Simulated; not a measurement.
# SrTl2Rh6, PBE: a self-consistent calculation at fixed positions

Program: an electronic-structure code (development build), plane waves with its own PAW datasets. The cell is disordered. It was generated, and needn't be a real material.

## Input

Lengths are in Å, energies in eV and positions fractional. Keys for the starting density, mixing and convergence are left out.

```yaml
crystal:
  lattice:
    - [5.294618, 0.559616, 0.778061]
    - [0.558186, 6.01207, 0.038178]
    - [-0.414425, -0.388124, 6.108345]
  atoms:
    - { symbol: Sr, position: [0.760912, 0.742489, 0.116371] }
    - { symbol: Tl, position: [0.819293, 0.964905, 0.572231] }
    - { symbol: Tl, position: [0.895729, 0.182707, 0.961473] }
    - { symbol: Rh, position: [0.314357, 0.98901, 0.686901] }
    - { symbol: Rh, position: [0.022838, 0.391455, 0.59864] }
    - { symbol: Rh, position: [0.635554, 0.334267, 0.353594] }
    - { symbol: Rh, position: [0.237786, 0.683719, 0.363956] }
    - { symbol: Rh, position: [0.482769, 0.545302, 0.759086] }
    - { symbol: Rh, position: [0.275438, 0.100045, 0.238422] }
kpoints:
  mp_grid: { grid: [4, 3, 3], shift: [0.0, 0.5, 0.0] }
magnetization:
  spin_polarized: false
scf:
  occupations: { method: fermi_dirac }
  lower_state_search: "off"
hamiltonian:
  pseudopotentials: { kind: paw }
  xc: pbe
basis:
  ecutwfc: 420
```

## Result

- Free energy: -64845.2046 eV per cell, -7205.0227 eV per atom (its zero depends on the PAW datasets)
- Energy extrapolated to zero smearing: -64844.9584 eV per cell
- Valence electrons: 138
- k-points at the start of the run: 19
- Spin: not polarised

Electrons near each atom are the smooth valence density's integral over a sphere (radii in Å: Sr 1.40, Tl 1.40, Rh 1.40). The spheres may overlap, only waves up to 11 Å⁻¹ are summed, and the values aren't ionic charges.

| Atom | Electrons |
|---|---|
| Sr 1 | 8.13 |
| Tl 2 | 11.46 |
| Tl 3 | 11.49 |
| Rh 4 | 16.07 |
| Rh 5 | 16.03 |
| Rh 6 | 16.13 |
| Rh 7 | 16.09 |
| Rh 8 | 15.89 |
| Rh 9 | 15.98 |

Long-wave Fourier components of the smooth valence density, as its integral over the cell times exp(-iG·r), in electrons:

| h k l | d, Å | Re | Im |
|---|---|---|---|
| 0 0 1 | 6.100 | -28.5 | 1.39 |
| 0 1 0 | 5.903 | 2.02 | -11.9 |
| 1 0 0 | 5.258 | -3.53 | -11.8 |
| 0 1 -1 | 4.419 | 8.47 | 2.71 |
| 1 1 0 | 4.388 | 16.6 | -17.9 |
| 1 0 1 | 4.162 | -3.10 | 11.5 |
| 0 1 1 | 4.085 | 4.13 | -2.93 |
| 1 0 -1 | 3.825 | 0.83 | 8.95 |
| 1 -1 0 | 3.585 | -3.81 | -1.90 |
| 1 1 1 | 3.584 | 8.62 | -7.84 |
| 1 1 -1 | 3.541 | -14.3 | -6.50 |
| 1 -1 1 | 3.244 | -4.00 | 7.32 |
| 0 0 2 | 3.050 | -18.9 | -4.10 |
| 1 -1 -1 | 2.957 | 34.2 | -3.23 |

This state isn't known to be the ground state.
